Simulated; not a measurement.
# Cu4O2Cl4, RPBE: a self-consistent calculation at fixed positions

Program: an electronic-structure code (development build), plane waves with its own PAW datasets. The cell is strained, with displaced atoms. It was generated, and needn't be a real material.

## Input

Lengths are in Å, energies in eV and positions fractional. Keys for the starting density, mixing and convergence are left out.

```yaml
crystal:
  lattice:
    - [-0.101754, 4.667319, 3.603949]
    - [0.140694, -4.71487, 3.665143]
    - [4.774053, -0.09866, -3.609239]
  atoms:
    - { symbol: Cu, position: [0.986123, 0.993548, 0.983392] }
    - { symbol: Cu, position: [0.498762, 0.997205, 0.489703] }
    - { symbol: Cu, position: [0.472661, 0.990683, 0.994674] }
    - { symbol: Cu, position: [0.506693, 0.512281, 0.520334] }
    - { symbol: O, position: [0.370351, 0.121415, 0.245566] }
    - { symbol: O, position: [0.610629, 0.86832, 0.738482] }
    - { symbol: Cl, position: [0.073769, 0.823615, 0.649636] }
    - { symbol: Cl, position: [0.676561, 0.431814, 0.852891] }
    - { symbol: Cl, position: [0.926532, 0.161348, 0.350584] }
    - { symbol: Cl, position: [0.285597, 0.552372, 0.131097] }
kpoints:
  mp_grid: { grid: [4, 4, 4], shift: [0.5, 0.0, 0.0] }
magnetization:
  spin_polarized: false
scf:
  occupations: { method: fermi_dirac }
  lower_state_search: "off"
hamiltonian:
  pseudopotentials: { kind: paw }
  xc: rpbe
basis:
  ecutwfc: 420
```

## Result

- Free energy: -31991.8965 eV per cell, -3199.1896 eV per atom (its zero depends on the PAW datasets)
- Energy extrapolated to zero smearing: -31991.7712 eV per cell
- Valence electrons: 116
- k-points at the start of the run: 32
- Spin: not polarised

Electrons near each atom are the smooth valence density's integral over a sphere (radii in Å: Cu 1.40, O 0.95, Cl 1.28). The spheres may overlap, only waves up to 11 Å⁻¹ are summed, and the values aren't ionic charges.

| Atom | Electrons |
|---|---|
| Cu 1 | 19.05 |
| Cu 2 | 19.03 |
| Cu 3 | 19.08 |
| Cu 4 | 19.00 |
| O 5 | 5.72 |
| O 6 | 5.73 |
| Cl 7 | 6.36 |
| Cl 8 | 6.32 |
| Cl 9 | 6.26 |
| Cl 10 | 6.25 |

Long-wave Fourier components of the smooth valence density, as its integral over the cell times exp(-iG·r), in electrons:

| h k l | d, Å | Re | Im |
|---|---|---|---|
| 0 1 0 | 5.037 | 36.6 | 3.27 |
| 1 0 -1 | 4.955 | 37.2 | -1.68 |
| 0 1 -1 | 4.864 | 36.1 | 1.10 |
| 1 0 0 | 4.854 | -35.2 | -1.76 |
| 0 0 1 | 4.789 | 0.39 | 3.68 |
| 1 -1 0 | 4.686 | -0.02 | -0.40 |
| 1 1 -1 | 3.634 | -1.50 | -3.57 |
| 1 -1 -1 | 3.438 | -3.76 | -5.75 |
| 1 -1 1 | 3.267 | 2.74 | 1.96 |
| 1 1 0 | 2.909 | 1.46 | -3.30 |
| 0 2 -1 | 2.890 | 21.7 | 2.71 |
| 1 1 -2 | 2.881 | -2.14 | -0.76 |
| 2 0 -1 | 2.854 | -22.0 | 3.65 |
| 0 1 1 | 2.842 | 13.2 | -1.69 |

This state isn't known to be the ground state.
